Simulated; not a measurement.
# Pt2Ge8Mg2, a composed functional: a self-consistent calculation at fixed positions

Program: an electronic-structure code (development build), plane waves with its own PAW datasets. The cell is a known structure type with other elements put in, then strained and with its atoms displaced. It was generated, and needn't be a real material.

## Input

Lengths are in Å, energies in eV and positions fractional. Keys for the starting density, mixing and convergence are left out.

```yaml
crystal:
  lattice:
    - [0.006131, 6.074192, -0.003636]
    - [6.082069, 0.006131, 0.005164]
    - [3.039821, 3.043174, -5.051258]
  atoms:
    - { symbol: Pt, position: [0.240409, 0.243175, 0.517475] }
    - { symbol: Pt, position: [0.744383, 0.74753, 0.506469] }
    - { symbol: Ge, position: [0.691959, 0.510923, 0.289633] }
    - { symbol: Ge, position: [0.508275, 0.020232, 0.272845] }
    - { symbol: Ge, position: [0.020171, 0.210004, 0.266832] }
    - { symbol: Ge, position: [0.237244, 0.712652, 0.262259] }
    - { symbol: Ge, position: [0.777715, 0.294297, 0.732673] }
    - { symbol: Ge, position: [0.979762, 0.787401, 0.72553] }
    - { symbol: Ge, position: [0.494066, 0.991208, 0.719441] }
    - { symbol: Ge, position: [0.287062, 0.485886, 0.722455] }
    - { symbol: Mg, position: [0.993234, 0.012777, 0.992145] }
    - { symbol: Mg, position: [0.486768, 0.497237, 0.014897] }
kpoints:
  mp_grid: { grid: [4, 4, 4], shift: [0.5, 0.5, 0.0] }
magnetization:
  spin_polarized: false
scf:
  occupations: { method: fermi_dirac }
  lower_state_search: "off"
hamiltonian:
  pseudopotentials: { kind: paw }
  xc:
    exchange: { pbe: { weight: 1.0, kappa: 1.264, mu: 0.2313 } }
    correlation: pbesol
basis:
  ecutwfc: 420
```

## Result

- Free energy: -63480.7554 eV per cell, -5290.0630 eV per atom (its zero depends on the PAW datasets)
- Energy extrapolated to zero smearing: -63480.6731 eV per cell
- Valence electrons: 168
- k-points at the start of the run: 32
- Spin: not polarised

Electrons near each atom are the smooth valence density's integral over a sphere (radii in Å: Pt 1.40, Ge 1.40, Mg 1.40). The spheres may overlap, only waves up to 11 Å⁻¹ are summed, and the values aren't ionic charges.

| Atom | Electrons |
|---|---|
| Pt 1 | 17.56 |
| Pt 2 | 17.47 |
| Ge 3 | 13.16 |
| Ge 4 | 13.21 |
| Ge 5 | 13.14 |
| Ge 6 | 13.14 |
| Ge 7 | 13.22 |
| Ge 8 | 13.16 |
| Ge 9 | 13.19 |
| Ge 10 | 13.24 |
| Mg 11 | 9.54 |
| Mg 12 | 9.58 |

Long-wave Fourier components of the smooth valence density, as its integral over the cell times exp(-iG·r), in electrons:

| h k l | d, Å | Re | Im |
|---|---|---|---|
| 0 1 0 | 5.215 | 0.03 | -1.76 |
| 1 0 1 | 5.209 | -0.51 | 2.23 |
| 0 1 1 | 5.207 | 1.21 | -0.67 |
| 1 0 0 | 5.203 | -3.82 | -0.76 |
| 0 0 1 | 5.052 | -26.8 | 1.84 |
| 1 1 1 | 4.302 | 11.9 | -1.88 |
| 1 -1 0 | 4.293 | 15.3 | 2.39 |
| 1 1 0 | 3.276 | -3.26 | -1.44 |
| 1 -1 1 | 3.275 | -4.04 | 2.44 |
| 1 1 2 | 3.275 | -3.55 | 2.52 |
| 1 -1 -1 | 3.268 | -7.99 | 1.77 |
| 0 2 1 | 3.041 | 7.90 | -1.22 |
| 2 0 1 | 3.037 | 13.6 | 1.26 |
| 0 1 -1 | 2.949 | -0.14 | -1.22 |

This state isn't known to be the ground state.
